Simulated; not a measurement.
# VFe, HSE06: a self-consistent calculation at fixed positions

Program: an electronic-structure code (development build), plane waves with its own PAW datasets. The cell matches entry 1522880 of the Crystallography Open Database, at 0.975 times its volume per atom.

## Input

Lengths are in Å, energies in eV and positions fractional. Keys for the starting density, mixing and convergence are left out.

```yaml
crystal:
  lattice:
    - [2.88586453, 0.0, 0.0]
    - [0.0, 2.88586453, 0.0]
    - [0.0, 0.0, 2.88586453]
  atoms:
    - { symbol: V, position: [0.5, 0.5, 0.5], spin: 2.0 }
    - { symbol: Fe, position: [0.0, 0.0, 0.0], spin: -4.0 }
kpoints:
  mp_grid: { grid: [6, 6, 6], shift: [0, 0, 0] }
magnetization:
  spin_polarized: true
scf:
  occupations: { method: fermi_dirac, width: 0.0789 }
hamiltonian:
  pseudopotentials: { kind: paw }
  xc: hse06
basis:
  ecutwfc: 420
```

## Result

- Free energy: -7390.0826 eV per cell, -3695.0413 eV per atom (its zero depends on the PAW datasets)
- Energy extrapolated to zero smearing: -7390.0715 eV per cell
- Valence electrons: 29
- k-points at the start of the run: 20
- Spin: collinear
- Total spin moment of the cell: about -0.9 μB

Electrons near each atom are the smooth valence density's integral over a sphere (radii in Å: V 1.40, Fe 1.40). The spheres may overlap, only waves up to 11 Å⁻¹ are summed, and the values aren't ionic charges. The spin moments are the program's own, from other spheres that don't overlap.

| Atom | Electrons | Spin moment, μB |
|---|---|---|
| V 1 | 12.63 | 1.69 |
| Fe 2 | 16.07 | -3.05 |

Long-wave Fourier components of the smooth valence density, as its integral over the cell times exp(-iG·r), in electrons:

| h k l | d, Å | Re | Im |
|---|---|---|---|
| 0 0 1 | 2.886 | 3.05 | 0.00 |
| 0 1 0 | 2.886 | 3.05 | 0.00 |
| 1 0 0 | 2.886 | 3.05 | 0.00 |
| 0 1 1 | 2.041 | 14.3 | 0.00 |
| 0 1 -1 | 2.041 | 14.3 | 0.00 |
| 1 0 1 | 2.041 | 14.3 | 0.00 |
| 1 0 -1 | 2.041 | 14.3 | 0.00 |
| 1 1 0 | 2.041 | 14.3 | 0.00 |
| 1 -1 0 | 2.041 | 14.3 | 0.00 |
| 1 1 1 | 1.666 | 2.33 | 0.00 |
| 1 1 -1 | 1.666 | 2.33 | 0.00 |
| 1 -1 1 | 1.666 | 2.33 | 0.00 |
| 1 -1 -1 | 1.666 | 2.33 | 0.00 |
| 0 0 2 | 1.443 | 8.96 | 0.00 |

This state isn't known to be the ground state.
